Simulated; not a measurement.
# NaFeO2, B3LYP5: a self-consistent calculation at fixed positions

Program: an electronic-structure code (development build), plane waves with its own PAW datasets. The cell is strained, with displaced atoms. It was generated, and needn't be a real material.

## Input

Lengths are in Å, energies in eV and positions fractional. Keys for the starting density, mixing and convergence are left out.

```yaml
crystal:
  lattice:
    - [0.814122, -2.904158, 0.002317]
    - [-0.00101, 1.568041, -2.576948]
    - [4.770469, 2.904522, 9.2e-05]
  atoms:
    - { symbol: Na, position: [0.977914, 0.992231, 0.012577] }
    - { symbol: Fe, position: [0.464748, 0.42403, 0.490437] }
    - { symbol: O, position: [0.225273, 0.77818, 0.677328] }
    - { symbol: O, position: [0.798355, 0.287701, 0.325168] }
kpoints:
  mp_grid: { grid: [5, 5, 2], shift: [0, 0, 0] }
magnetization:
  spin_polarized: false
scf:
  occupations: { method: fermi_dirac }
hamiltonian:
  pseudopotentials: { kind: paw }
  xc: b3lyp5
basis:
  ecutwfc: 420
```

## Result

The hybrid ran on the mesh above. Its free energy and density were then corrected to a 7×7×4 mesh, by adding the change that a BLYP run showed between the two meshes.

- Free energy: -7108.6492 eV per cell, -1777.1623 eV per atom (its zero depends on the PAW datasets)
- Valence electrons: 37
- k-points at the start of the run: 26
- Spin: not polarised

Electrons near each atom are the smooth valence density's integral over a sphere (radii in Å: Na 1.40, Fe 1.40, O 0.95). The spheres may overlap, only waves up to 11 Å⁻¹ are summed, and the values aren't ionic charges.

| Atom | Electrons |
|---|---|
| Na 1 | 8.43 |
| Fe 2 | 16.84 |
| O 3 | 5.73 |
| O 4 | 5.81 |

Long-wave Fourier components of the smooth valence density, as its integral over the cell times exp(-iG·r), in electrons:

| h k l | d, Å | Re | Im |
|---|---|---|---|
| 0 0 1 | 5.307 | -11.1 | -1.40 |
| 0 0 2 | 2.653 | 11.6 | 0.35 |
| 1 -1 -1 | 2.579 | -1.58 | 4.55 |
| 0 1 0 | 2.576 | -3.20 | -4.40 |
| 1 0 0 | 2.575 | -2.08 | -1.53 |
| 1 -1 0 | 2.483 | 8.25 | -3.06 |
| 0 1 1 | 2.480 | 8.00 | 6.49 |
| 1 0 -1 | 2.480 | 8.34 | 3.48 |
| 1 -1 -2 | 2.184 | 19.0 | -1.18 |
| 0 1 -1 | 2.183 | 20.0 | 3.19 |
| 1 0 1 | 2.182 | 19.6 | 2.43 |
| 1 -1 1 | 2.020 | 0.75 | 2.22 |
| 1 0 -2 | 2.018 | 0.57 | 0.45 |
| 0 1 2 | 2.018 | 3.22 | -6.50 |

This state isn't known to be the ground state.
